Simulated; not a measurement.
# DyPd3B, PBE +U: a self-consistent calculation at fixed positions

Program: an electronic-structure code (development build), plane waves with its own PAW datasets. The cell matches entry 1511090 of the Crystallography Open Database, at 0.990 times its volume per atom.

## Input

Lengths are in Å, energies in eV and positions fractional. Keys for the starting density, mixing and convergence are left out.

```yaml
crystal:
  lattice:
    - [4.11821839, 0.0, 0.0]
    - [0.0, 4.11821839, 0.0]
    - [0.0, 0.0, 4.11821839]
  atoms:
    - { symbol: Dy, position: [0.0, 0.0, 0.0], spin: 5.0 }
    - { symbol: Pd, position: [0.0, 0.5, 0.5], spin: 1.0 }
    - { symbol: Pd, position: [0.5, 0.0, 0.5], spin: 1.0 }
    - { symbol: Pd, position: [0.5, 0.5, 0.0], spin: 1.0 }
    - { symbol: B, position: [0.5, 0.5, 0.5], spin: 0.0 }
kpoints:
  mp_grid: { grid: [5, 5, 5], shift: [0.5, 0.5, 0.5] }
magnetization:
  spin_polarized: true
scf:
  occupations: { method: fermi_dirac }
hamiltonian:
  pseudopotentials: { kind: paw }
  xc: pbe
  hubbard:
    projectors: all-electron-ortho-atomic
    sites: [{ species: Dy, l: f, u_eff: 7.16 }]
basis:
  ecutwfc: 420
```

## Result

- Free energy: -31681.4010 eV per cell, -6336.2802 eV per atom (its zero depends on the PAW datasets)
- Energy extrapolated to zero smearing: -31681.3445 eV per cell
- Valence electrons: 77
- k-points at the start of the run: 63 (the crystal's symmetry wasn't imposed)
- Spin: collinear
- Total spin moment of the cell: about 5.2 μB

Electrons near each atom are the smooth valence density's integral over a sphere (radii in Å: Dy 1.40, Pd 1.40, B 1.15). The spheres may overlap, only waves up to 11 Å⁻¹ are summed, and the values aren't ionic charges. The spin moments are the program's own, from other spheres that don't overlap.

| Atom | Electrons | Spin moment, μB |
|---|---|---|
| Dy 1 | 17.86 | 5.03 |
| Pd 2 | 17.75 | 0.00 |
| Pd 3 | 17.75 | 0.00 |
| Pd 4 | 17.74 | 0.00 |
| B 5 | 3.52 | 0.01 |

Eigenvalues of the Hubbard occupation matrices (spin up; spin down):

- Dy 1 4f: 1.00 1.00 1.00 1.00 1.00 1.00 1.00; 0.00 0.00 0.01 0.01 0.01 1.00 1.00

Long-wave Fourier components of the smooth valence density, as its integral over the cell times exp(-iG·r), in electrons:

| h k l | d, Å | Re | Im |
|---|---|---|---|
| 0 0 1 | 4.118 | -1.03 | 0.00 |
| 0 1 0 | 4.118 | -1.03 | 0.00 |
| 1 0 0 | 4.118 | -1.03 | 0.00 |
| 0 1 1 | 2.912 | 2.10 | 0.00 |
| 0 1 -1 | 2.912 | 2.10 | 0.00 |
| 1 0 1 | 2.912 | 2.10 | 0.00 |
| 1 0 -1 | 2.912 | 2.10 | 0.00 |
| 1 1 0 | 2.912 | 2.12 | 0.00 |
| 1 -1 0 | 2.912 | 2.10 | 0.00 |
| 1 1 1 | 2.378 | 37.2 | 0.00 |
| 1 1 -1 | 2.378 | 37.2 | 0.00 |
| 1 -1 1 | 2.378 | 37.2 | 0.00 |
| 1 -1 -1 | 2.378 | 37.2 | 0.00 |
| 0 0 2 | 2.059 | 32.4 | 0.00 |

This state isn't known to be the ground state. An open f shell has many self-consistent states, and a run often ends in a higher one.
